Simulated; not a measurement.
# Ru4As4, a composed functional +U: a self-consistent calculation at fixed positions

Program: an electronic-structure code (development build), plane waves with its own PAW datasets. The cell is a known structure type with other elements put in, then strained and with its atoms displaced. It was generated, and needn't be a real material.

## Input

Lengths are in Å, energies in eV and positions fractional. Keys for the starting density, mixing and convergence are left out.

```yaml
crystal:
  lattice:
    - [5.551343, -0.011229, -0.098101]
    - [-0.012438, 6.081756, -0.077374]
    - [-0.060792, -0.043287, 3.529435]
  atoms:
    - { symbol: Ru, position: [0.993253, 0.229143, 0.249097] }
    - { symbol: Ru, position: [0.987993, 0.785837, 0.749728] }
    - { symbol: Ru, position: [0.514962, 0.685751, 0.803561] }
    - { symbol: Ru, position: [0.476804, 0.306416, 0.334819] }
    - { symbol: As, position: [0.223402, 0.63152, 0.233768] }
    - { symbol: As, position: [0.791346, 0.435405, 0.73643] }
    - { symbol: As, position: [0.332674, 0.058465, 0.740354] }
    - { symbol: As, position: [0.701174, 0.88921, 0.294267] }
kpoints:
  mp_grid: { grid: [3, 3, 5], shift: [0.0, 0.0, 0.0] }
magnetization:
  spin_polarized: false
scf:
  occupations: { method: methfessel_paxton, width: 0.1368 }
  lower_state_search: "off"
hamiltonian:
  pseudopotentials: { kind: paw }
  xc: { exchange: r2scan, correlation: pbesol }
  hubbard:
    projectors: all-electron-ortho-atomic
    sites: [{ species: Ru, l: d, u_eff: 0.86 }]
basis:
  ecutwfc: 500
```

## Result

- Free energy: -43070.5428 eV per cell, -5383.8179 eV per atom (its zero depends on the PAW datasets)
- Energy extrapolated to zero smearing: -43070.5409 eV per cell
- Valence electrons: 124
- k-points at the start of the run: 23
- Spin: not polarised

Electrons near each atom are the smooth valence density's integral over a sphere (radii in Å: Ru 1.40, As 1.40). The spheres may overlap, only waves up to 11 Å⁻¹ are summed, and the values aren't ionic charges.

| Atom | Electrons |
|---|---|
| Ru 1 | 15.23 |
| Ru 2 | 15.73 |
| Ru 3 | 16.03 |
| Ru 4 | 15.54 |
| As 5 | 14.75 |
| As 6 | 14.98 |
| As 7 | 14.50 |
| As 8 | 14.64 |

Eigenvalues of the Hubbard occupation matrices (for one spin):

- Ru 1 4d: 0.62 0.64 0.70 0.87 0.89
- Ru 2 4d: 0.64 0.66 0.74 0.86 0.89
- Ru 3 4d: 0.64 0.70 0.73 0.82 0.90
- Ru 4 4d: 0.62 0.67 0.71 0.86 0.88

Long-wave Fourier components of the smooth valence density, as its integral over the cell times exp(-iG·r), in electrons:

| h k l | d, Å | Re | Im |
|---|---|---|---|
| 0 1 0 | 6.080 | -4.06 | 7.77 |
| 1 0 0 | 5.549 | -4.72 | 1.79 |
| 1 -1 0 | 4.108 | 1.70 | -3.09 |
| 1 1 0 | 4.089 | -0.14 | -3.04 |
| 0 0 1 | 3.527 | -5.43 | 1.44 |
| 0 1 -1 | 3.085 | 12.6 | 7.58 |
| 0 2 0 | 3.040 | -17.2 | 1.44 |
| 1 0 -1 | 3.025 | 6.85 | -0.87 |
| 0 1 1 | 3.018 | -16.5 | 6.83 |
| 1 0 1 | 2.930 | -1.22 | -4.87 |
| 2 0 0 | 2.774 | 5.56 | 7.39 |
| 1 1 -1 | 2.729 | -22.3 | -3.57 |
| 1 -1 -1 | 2.688 | -35.0 | 6.50 |
| 1 -2 0 | 2.671 | 22.4 | -0.81 |

This state isn't known to be the ground state.
